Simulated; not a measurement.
# SBeO4, LDA with spin-orbit coupling: a self-consistent calculation at fixed positions

Program: an electronic-structure code (development build), plane waves with its own PAW datasets. The cell is strained, with displaced atoms. It was generated, and needn't be a real material.

## Input

Lengths are in Å, energies in eV and positions fractional. Keys for the starting density, mixing and convergence are left out.

```yaml
crystal:
  lattice:
    - [0.118103, 4.580426, 0.026915]
    - [4.453563, 0.118103, 0.000548]
    - [2.285412, 2.328583, -3.459277]
  atoms:
    - { symbol: S, position: [0.015788, 0.98258, 0.976059] }
    - { symbol: Be, position: [0.764683, 0.231807, 0.487789] }
    - { symbol: O, position: [0.330856, 0.945634, 0.796064] }
    - { symbol: O, position: [0.995677, 0.07987, 0.2543] }
    - { symbol: O, position: [0.910245, 0.257401, 0.735413] }
    - { symbol: O, position: [0.753606, 0.638457, 0.246586] }
kpoints:
  mp_grid: { grid: [5, 5, 5], shift: [0.0, 0.0, 0.5] }
magnetization:
  noncollinear: true
  spin_orbit: true
scf:
  occupations: { method: methfessel_paxton, width: 0.0282 }
hamiltonian:
  pseudopotentials: { kind: paw_fr }
  xc: lda
basis:
  ecutwfc: 420
```

## Result

- Free energy: -3178.9441 eV per cell, -529.8240 eV per atom (its zero depends on the PAW datasets)
- Energy extrapolated to zero smearing: -3178.9441 eV per cell
- Valence electrons: 32
- k-points at the start of the run: 63
- Spin: spinor wavefunctions, with every site's spin moment under 0.01 μB

Electrons near each atom are the smooth valence density's integral over a sphere (radii in Å: S 1.32, Be 1.31, O 0.95). The spheres may overlap, only waves up to 11 Å⁻¹ are summed, and the values aren't ionic charges.

| Atom | Electrons |
|---|---|
| S 1 | 10.89 |
| Be 2 | 4.31 |
| O 3 | 6.20 |
| O 4 | 5.96 |
| O 5 | 5.98 |
| O 6 | 6.01 |

Long-wave Fourier components of the smooth valence density, as the integral over the cell of the density times exp(-iG·r), in electrons:

| h k l | d, Å | Re | Im |
|---|---|---|---|
| 1 0 0 | 3.842 | 10.2 | 3.92 |
| 1 0 1 | 3.800 | 8.53 | -5.24 |
| 0 1 1 | 3.747 | 8.71 | 5.62 |
| 0 1 0 | 3.746 | 8.71 | -2.27 |
| 0 0 1 | 3.473 | 3.03 | 0.03 |
| 1 1 1 | 3.276 | 4.71 | 0.45 |
| 1 -1 0 | 3.110 | 3.17 | -0.36 |
| 1 1 0 | 2.393 | 3.27 | -11.1 |
| 1 1 2 | 2.373 | 1.20 | 10.5 |
| 1 -1 -1 | 2.326 | 1.95 | 8.90 |
| 1 -1 1 | 2.307 | -0.36 | -11.7 |
| 2 0 1 | 2.288 | -5.15 | 0.15 |
| 0 2 1 | 2.224 | -6.45 | -0.99 |
| 1 0 -1 | 2.076 | -4.30 | 0.83 |

This state isn't known to be the ground state.
